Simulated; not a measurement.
# Bi2Hg3BrCl7S2, a composed functional: a self-consistent calculation at fixed positions

Program: an electronic-structure code (development build), plane waves with its own PAW datasets. The cell is a crystal's, with a point defect. It was generated, and needn't be a real material.

## Input

Lengths are in Å, energies in eV and positions fractional. Keys for the starting density, mixing and convergence are left out.

```yaml
crystal:
  lattice:
    - [-0.128845, 7.415049, -0.034365]
    - [6.434227, -3.82041, 0.035844]
    - [4.064832, -0.033933, -8.56646]
  atoms:
    - { symbol: Bi, position: [0.126202, 0.255465, 0.580451] }
    - { symbol: Bi, position: [0.869214, 0.744477, 0.425145] }
    - { symbol: Hg, position: [0.49456, 0.506041, 0.996467] }
    - { symbol: Hg, position: [0.99483, 0.493251, 0.998284] }
    - { symbol: Hg, position: [0.50835, 0.00208, 0.001293] }
    - { symbol: Br, position: [0.746959, 0.992043, 0.496673] }
    - { symbol: Cl, position: [0.24131, 0.998097, 0.500882] }
    - { symbol: Cl, position: [0.458884, 0.387424, 0.713801] }
    - { symbol: Cl, position: [0.071845, 0.608594, 0.291389] }
    - { symbol: Cl, position: [0.538454, 0.613079, 0.288747] }
    - { symbol: Cl, position: [0.929519, 0.38656, 0.71518] }
    - { symbol: Cl, position: [0.96104, 0.908297, 0.850177] }
    - { symbol: Cl, position: [0.048968, 0.104092, 0.146307] }
    - { symbol: S, position: [0.621032, 0.2476, 0.124429] }
    - { symbol: S, position: [0.373719, 0.748793, 0.87351] }
kpoints:
  mp_grid: { grid: [3, 3, 2], shift: [0.5, 0.5, 0.0] }
magnetization:
  spin_polarized: false
scf:
  occupations: { method: methfessel_paxton, width: 0.2863 }
  lower_state_search: "off"
hamiltonian:
  pseudopotentials: { kind: paw }
  xc: { exchange: r2scan, correlation: pbe }
basis:
  ecutwfc: 500
```

## Result

- Free energy: -78498.9937 eV per cell, -5233.2662 eV per atom (its zero depends on the PAW datasets)
- Energy extrapolated to zero smearing: -78498.9937 eV per cell
- Valence electrons: 158
- k-points at the start of the run: 10
- Spin: not polarised

Electrons near each atom are the smooth valence density's integral over a sphere (radii in Å: Bi 1.40, Hg 1.40, Br 1.40, Cl 1.28, S 1.32). The spheres may overlap, only waves up to 11 Å⁻¹ are summed, and the values aren't ionic charges.

| Atom | Electrons |
|---|---|
| Bi 1 | 12.51 |
| Bi 2 | 12.51 |
| Hg 3 | 18.52 |
| Hg 4 | 18.59 |
| Hg 5 | 18.59 |
| Br 6 | 6.16 |
| Cl 7 | 6.24 |
| Cl 8 | 6.25 |
| Cl 9 | 6.23 |
| Cl 10 | 6.24 |
| Cl 11 | 6.23 |
| Cl 12 | 6.25 |
| Cl 13 | 6.23 |
| S 14 | 5.43 |
| S 15 | 5.44 |

Long-wave Fourier components of the smooth valence density, as its integral over the cell times exp(-iG·r), in electrons:

| h k l | d, Å | Re | Im |
|---|---|---|---|
| 0 0 1 | 8.578 | 28.6 | 0.97 |
| 1 -1 0 | 6.336 | 3.58 | 2.48 |
| 0 1 1 | 6.145 | -4.22 | -1.95 |
| 1 0 0 | 6.134 | 3.42 | 0.20 |
| 0 1 0 | 5.760 | -14.9 | -0.44 |
| 1 -1 -1 | 5.758 | -22.9 | 1.71 |
| 1 0 1 | 5.656 | -21.5 | 1.25 |
| 1 -1 1 | 4.621 | -34.3 | 2.87 |
| 1 0 -1 | 4.514 | -34.4 | 0.29 |
| 0 1 2 | 4.472 | -32.2 | -0.77 |
| 0 0 2 | 4.289 | 46.7 | 0.97 |
| 0 1 -1 | 4.050 | -27.0 | -0.67 |
| 1 -1 -2 | 3.997 | -17.2 | 0.56 |
| 1 0 2 | 3.980 | -17.5 | 0.63 |

This state isn't known to be the ground state.
